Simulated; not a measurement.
# Ta2O5, PBE with spin-orbit coupling: a self-consistent calculation at fixed positions

Program: an electronic-structure code (development build), plane waves with its own PAW datasets. The cell is strained, with displaced atoms. It was generated, and needn't be a real material.

## Input

Lengths are in Å, energies in eV and positions fractional. Keys for the starting density, mixing and convergence are left out.

```yaml
crystal:
  lattice:
    - [2.55032576, 2.25591753, 0.04254952]
    - [2.63709229, -2.35239824, 0.01560233]
    - [1.75311644, -0.06564448, -5.48525528]
  atoms:
    - { symbol: Ta, position: [0.22560404, 0.21112416, 0.72637287] }
    - { symbol: Ta, position: [0.77090097, 0.79051787, 0.27009562] }
    - { symbol: O, position: [0.37449087, 0.02443339, 0.06434014] }
    - { symbol: O, position: [0.99041601, 0.63977649, 0.9370604] }
    - { symbol: O, position: [0.77784826, 0.4042139, 0.66806057] }
    - { symbol: O, position: [0.58527131, 0.23394248, 0.31408718] }
    - { symbol: O, position: [0.21185929, 0.81762388, 0.49056499] }
kpoints:
  mp_grid: { grid: [5, 5, 3], shift: [0.0, 0.5, 0.0] }
magnetization:
  noncollinear: true
  spin_orbit: true
scf:
  occupations: { method: fermi_dirac }
hamiltonian:
  pseudopotentials: { kind: paw_fr }
  xc: pbe
basis:
  ecutwfc: 420
```

## Result

- Free energy: -22746.3926 eV per cell, -3249.4847 eV per atom (its zero depends on the PAW datasets)
- Energy extrapolated to zero smearing: -22746.3909 eV per cell
- Valence electrons: 56
- k-points at the start of the run: 38
- Spin: spinor wavefunctions, with every site's spin moment under 0.01 μB

Electrons near each atom are the smooth valence density's integral over a sphere (radii in Å: Ta 1.40, O 0.95). The spheres may overlap, only waves up to 11 Å⁻¹ are summed, and the values aren't ionic charges.

| Atom | Electrons |
|---|---|
| Ta 1 | 12.26 |
| Ta 2 | 12.39 |
| O 3 | 5.83 |
| O 4 | 5.75 |
| O 5 | 6.09 |
| O 6 | 6.06 |
| O 7 | 5.87 |

Long-wave Fourier components of the smooth valence density, as its integral over the cell times exp(-iG·r), in electrons:

| h k l | d, Å | Re | Im |
|---|---|---|---|
| 0 0 1 | 5.504 | -2.86 | -0.69 |
| 0 1 0 | 3.429 | 3.81 | -0.14 |
| 1 0 0 | 3.321 | 1.28 | -0.59 |
| 0 1 1 | 3.235 | 10.7 | -5.27 |
| 1 0 1 | 3.114 | 10.7 | 6.18 |
| 0 0 2 | 2.752 | -6.13 | -0.37 |
| 0 1 -1 | 2.668 | -7.04 | 7.77 |
| 1 0 -1 | 2.634 | -6.87 | -7.92 |
| 1 1 1 | 2.558 | -1.27 | 1.59 |
| 1 1 0 | 2.478 | -7.97 | -0.27 |
| 0 1 2 | 2.410 | -3.22 | 7.66 |
| 1 0 2 | 2.346 | -0.25 | -7.01 |
| 1 -1 0 | 2.303 | -2.92 | -13.5 |
| 1 1 2 | 2.188 | -3.56 | -0.08 |

This state isn't known to be the ground state.
